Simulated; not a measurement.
# SeCl4, r2SCAN: a self-consistent calculation at fixed positions

Program: an electronic-structure code (development build), plane waves with its own PAW datasets. The system is an isolated atom, molecule or cluster in a periodic box.

## Input

Lengths are in Å, energies in eV and positions fractional. Keys for the starting density, mixing and convergence are left out.

```yaml
crystal:
  lattice:
    - [12.661759, 0.0, 0.0]
    - [0.0, 12.871015, 0.0]
    - [0.0, 0.0, 13.238698]
  atoms:
    - { symbol: Se, position: [0.528299847, 0.527456474, 0.537818497], spin: 0.4 }
    - { symbol: Cl, position: [0.596607171, 0.36625965, 0.546829138], spin: 0.4 }
    - { symbol: Cl, position: [0.630763217, 0.63374035, 0.622260552], spin: 0.4 }
    - { symbol: Cl, position: [0.369236783, 0.528233227, 0.599222015], spin: 0.4 }
    - { symbol: Cl, position: [0.527560365, 0.574126555, 0.377739448], spin: 0.4 }
kpoints:
  mp_grid: { grid: [1, 1, 1], shift: [0.0, 0.0, 0.0] }
magnetization:
  spin_polarized: true
scf:
  occupations: { method: fermi_dirac }
hamiltonian:
  pseudopotentials: { kind: paw }
  xc: r2scan
basis:
  ecutwfc: 500
```

## Result

- Free energy: -9813.1504 eV per cell, -1962.6301 eV per atom (its zero depends on the PAW datasets)
- Energy extrapolated to zero smearing: -9813.1504 eV per cell
- Valence electrons: 44
- k-points at the start of the run: 1
- Spin: collinear, with every site's spin moment under 0.01 μB

Electrons near each atom are the smooth valence density's integral over a sphere (radii in Å: Se 1.40, Cl 1.28). The spheres may overlap, only waves up to 11 Å⁻¹ are summed, and the values aren't ionic charges.

| Atom | Electrons |
|---|---|
| Se 1 | 15.17 |
| Cl 2 | 6.18 |
| Cl 3 | 6.20 |
| Cl 4 | 6.22 |
| Cl 5 | 6.20 |

Long-wave Fourier components of the smooth valence density, as its integral over the cell times exp(-iG·r), in electrons:

| h k l | d, Å | Re | Im |
|---|---|---|---|
| 0 0 1 | 13.239 | -36.7 | 9.54 |
| 0 1 0 | 12.871 | -36.9 | 6.84 |
| 1 0 0 | 12.662 | -36.5 | 7.76 |
| 0 1 1 | 9.228 | 29.8 | -11.8 |
| 0 1 -1 | 9.228 | 32.2 | 3.08 |
| 1 0 1 | 9.150 | 29.4 | -12.7 |
| 1 0 -1 | 9.150 | 32.3 | -0.28 |
| 1 1 0 | 9.026 | 30.2 | -10.1 |
| 1 -1 0 | 9.026 | 31.9 | 0.88 |
| 1 1 1 | 7.458 | -26.1 | 11.6 |
| 1 1 -1 | 7.458 | -26.7 | 3.56 |
| 1 -1 1 | 7.458 | -26.5 | 6.21 |
| 1 -1 -1 | 7.458 | -26.4 | -5.41 |
| 0 0 2 | 6.619 | 20.1 | -15.6 |

This state isn't known to be the ground state.
